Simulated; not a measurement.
# Cs2La2Zn2P6, PBE: a self-consistent calculation at fixed positions

Program: an electronic-structure code (development build), plane waves with its own PAW datasets. The cell is a crystal's, with a point defect. It was generated, and needn't be a real material.

## Input

Lengths are in Å, energies in eV and positions fractional. Keys for the starting density, mixing and convergence are left out.

```yaml
crystal:
  lattice:
    - [4.050693, -0.007782, -0.0033]
    - [2.040305, -7.788809, -0.025687]
    - [0.008743, -0.033127, -10.712923]
  atoms:
    - { symbol: Cs, position: [0.790344, 0.490694, 0.7349] }
    - { symbol: Cs, position: [0.237474, 0.499684, 0.223242] }
    - { symbol: La, position: [0.036708, 0.970184, 0.99492] }
    - { symbol: La, position: [0.034978, 0.980149, 0.487558] }
    - { symbol: Zn, position: [0.456838, 0.08371, 0.745767] }
    - { symbol: P, position: [0.539743, 0.929969, 0.285633] }
    - { symbol: P, position: [0.362625, 0.244234, 0.929005] }
    - { symbol: P, position: [0.611277, 0.797877, 0.456737] }
    - { symbol: P, position: [0.619232, 0.760489, 0.033198] }
    - { symbol: P, position: [0.419778, 0.246694, 0.555689] }
    - { symbol: P, position: [0.055697, 0.890116, 0.744521] }
    - { symbol: Zn, position: [0.974142, 0.124195, 0.2783] }
kpoints:
  mp_grid: { grid: [5, 3, 2], shift: [0.5, 0.0, 0.0] }
magnetization:
  spin_polarized: false
scf:
  occupations: { method: fermi_dirac }
  lower_state_search: "off"
hamiltonian:
  pseudopotentials: { kind: paw }
  xc: pbe
basis:
  ecutwfc: 420
```

## Result

- Free energy: -35014.6980 eV per cell, -2917.8915 eV per atom (its zero depends on the PAW datasets)
- Energy extrapolated to zero smearing: -35014.5562 eV per cell
- Valence electrons: 94
- k-points at the start of the run: 16
- Spin: not polarised

Electrons near each atom are the smooth valence density's integral over a sphere (radii in Å: Cs 1.40, La 1.40, Zn 1.40, P 1.39). The spheres may overlap, only waves up to 11 Å⁻¹ are summed, and the values aren't ionic charges.

| Atom | Electrons |
|---|---|
| Cs 1 | 6.71 |
| Cs 2 | 6.70 |
| La 3 | 8.40 |
| La 4 | 8.65 |
| Zn 5 | 11.44 |
| P 6 | 4.65 |
| P 7 | 4.29 |
| P 8 | 4.94 |
| P 9 | 4.41 |
| P 10 | 4.27 |
| P 11 | 4.43 |
| Zn 12 | 11.32 |

Long-wave Fourier components of the smooth valence density, as its integral over the cell times exp(-iG·r), in electrons:

| h k l | d, Å | Re | Im |
|---|---|---|---|
| 0 0 1 | 10.713 | -3.03 | 1.43 |
| 0 1 0 | 7.785 | 30.2 | -6.74 |
| 0 1 1 | 6.316 | -1.55 | 2.73 |
| 0 1 -1 | 6.279 | -6.37 | 1.36 |
| 0 0 2 | 5.356 | -11.9 | 3.94 |
| 0 1 2 | 4.426 | 5.59 | 19.5 |
| 0 1 -2 | 4.400 | 2.17 | 4.03 |
| 1 1 0 | 3.924 | 0.92 | -2.65 |
| 1 0 0 | 3.917 | 4.58 | -3.89 |
| 0 2 0 | 3.892 | 16.5 | -7.10 |
| 1 1 1 | 3.688 | -3.93 | -11.3 |
| 1 1 -1 | 3.681 | 1.89 | 13.9 |
| 1 0 1 | 3.678 | -1.11 | -15.1 |
| 1 0 -1 | 3.678 | 0.33 | 11.3 |

This state isn't known to be the ground state.
